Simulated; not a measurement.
# Ba2I2F2, revPBE: a self-consistent calculation at fixed positions

Program: an electronic-structure code (development build), plane waves with its own PAW datasets. The cell is a slab in vacuum. It was generated, and needn't be a real material.

## Input

Lengths are in Å, energies in eV and positions fractional. Keys for the starting density, mixing and convergence are left out.

```yaml
crystal:
  lattice:
    - [4.641575, 0.0, 0.0]
    - [-0.116301, 4.595887, 0.0]
    - [0.0, 0.0, 22.41196379]
  atoms:
    - { symbol: Ba, position: [0.370843, 0.254002, 0.56046035] }
    - { symbol: Ba, position: [0.790743, 0.731816, 0.44594279] }
    - { symbol: I, position: [0.266917, 0.252858, 0.37926172] }
    - { symbol: I, position: [0.886458, 0.757993, 0.62073828] }
    - { symbol: F, position: [0.802416, 0.20199, 0.50467299] }
    - { symbol: F, position: [0.310707, 0.785266, 0.49858349] }
kpoints:
  mp_grid: { grid: [4, 4, 1], shift: [0.0, 0.0, 0.0] }
magnetization:
  spin_polarized: false
scf:
  occupations: { method: fermi_dirac, width: 0.0105 }
  lower_state_search: "off"
hamiltonian:
  pseudopotentials: { kind: paw }
  xc: revpbe
efield:
  axis: 3
  dipole_correction: true
basis:
  ecutwfc: 420
```

## Result

- Free energy: -28582.5398 eV per cell, -4763.7566 eV per atom (its zero depends on the PAW datasets)
- Energy extrapolated to zero smearing: -28582.5398 eV per cell
- Valence electrons: 68
- k-points at the start of the run: 10
- Spin: not polarised

Electrons near each atom are the smooth valence density's integral over a sphere (radii in Å: Ba 1.40, I 1.40, F 0.96). The spheres may overlap, only waves up to 11 Å⁻¹ are summed, and the values aren't ionic charges.

| Atom | Electrons |
|---|---|
| Ba 1 | 7.39 |
| Ba 2 | 7.37 |
| I 3 | 15.16 |
| I 4 | 15.18 |
| F 5 | 6.73 |
| F 6 | 6.72 |

Long-wave Fourier components of the smooth valence density, as its integral over the cell times exp(-iG·r), in electrons:

| h k l | d, Å | Re | Im |
|---|---|---|---|
| 0 0 1 | 22.412 | -56.6 | 0.50 |
| 0 0 2 | 11.206 | 29.1 | -0.81 |
| 0 0 3 | 7.471 | -1.09 | 0.87 |
| 0 0 4 | 5.603 | -13.6 | -0.68 |
| 1 0 0 | 4.640 | 5.88 | -3.05 |
| 0 1 0 | 4.596 | 2.93 | 0.09 |
| 1 0 1 | 4.544 | -15.6 | 7.85 |
| 1 0 -1 | 4.544 | 8.32 | -4.23 |
| 0 1 1 | 4.502 | -16.9 | 0.66 |
| 0 1 -1 | 4.502 | 11.2 | -1.01 |
| 0 0 5 | 4.482 | 11.0 | 0.38 |
| 1 0 2 | 4.287 | 14.2 | -6.73 |
| 1 0 -2 | 4.287 | -17.3 | 8.96 |
| 0 1 2 | 4.252 | 20.9 | -0.87 |

This state isn't known to be the ground state.
